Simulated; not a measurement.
# HgS4Cd, a composed functional: a self-consistent calculation at fixed positions

Program: an electronic-structure code (development build), plane waves with its own PAW datasets. The cell is a known structure type with other elements put in, at an estimated volume, with no exact symmetry. It was generated, and needn't be a real material.

## Input

Lengths are in Å, energies in eV and positions fractional. Keys for the starting density, mixing and convergence are left out.

```yaml
crystal:
  lattice:
    - [-0.01579407, -0.05063784, 4.28049605]
    - [5.60605338, -5.73545399, 2.18643758]
    - [5.92131405, 6.03492059, -2.22831158]
  atoms:
    - { symbol: Hg, position: [0.999917, 0.993905, 0.017093] }
    - { symbol: S, position: [0.433554, 0.006638, 0.288942] }
    - { symbol: S, position: [0.551548, 0.281146, 0.962278] }
    - { symbol: S, position: [0.140769, 0.973128, 0.703883] }
    - { symbol: S, position: [0.854386, 0.711643, 0.998665] }
    - { symbol: Cd, position: [0.769985, 0.511857, 0.50184] }
kpoints:
  mp_grid: { grid: [5, 3, 2], shift: [0.0, 0.0, 0.0] }
magnetization:
  spin_polarized: false
scf:
  occupations: { method: cold, width: 0.0616 }
  lower_state_search: "off"
hamiltonian:
  pseudopotentials: { kind: paw }
  xc:
    exchange: { pbe: { weight: 1.0, kappa: 0.491, mu: 0.1951 } }
    correlation: pbe
basis:
  ecutwfc: 420
```

## Result

- Free energy: -25552.5784 eV per cell, -4258.7631 eV per atom (its zero depends on the PAW datasets)
- Energy extrapolated to zero smearing: -25552.5767 eV per cell
- Valence electrons: 64
- k-points at the start of the run: 16
- Spin: not polarised

Electrons near each atom are the smooth valence density's integral over a sphere (radii in Å: Hg 1.40, S 1.32, Cd 1.40). The spheres may overlap, only waves up to 11 Å⁻¹ are summed, and the values aren't ionic charges.

| Atom | Electrons |
|---|---|
| Hg 1 | 18.44 |
| S 2 | 4.82 |
| S 3 | 4.81 |
| S 4 | 4.73 |
| S 5 | 4.83 |
| Cd 6 | 18.46 |

Long-wave Fourier components of the smooth valence density, as its integral over the cell times exp(-iG·r), in electrons:

| h k l | d, Å | Re | Im |
|---|---|---|---|
| 0 0 1 | 8.428 | 7.61 | -0.53 |
| 0 1 0 | 8.006 | 8.24 | 2.71 |
| 0 1 -1 | 5.853 | 30.0 | 1.67 |
| 0 1 1 | 5.758 | 30.2 | -3.17 |
| 0 0 2 | 4.214 | 31.6 | -2.12 |
| 1 1 -1 | 4.050 | 16.1 | 16.9 |
| 1 0 -1 | 4.020 | 11.2 | -13.4 |
| 1 1 0 | 4.003 | 9.68 | -13.8 |
| 0 2 0 | 4.003 | 30.8 | -0.57 |
| 1 0 0 | 3.990 | 14.6 | 15.3 |
| 0 1 -2 | 3.755 | -10.3 | 4.97 |
| 0 1 2 | 3.704 | -6.25 | -1.61 |
| 0 2 -1 | 3.639 | -6.90 | 5.07 |
| 0 2 1 | 3.593 | -9.65 | 0.45 |

This state isn't known to be the ground state.
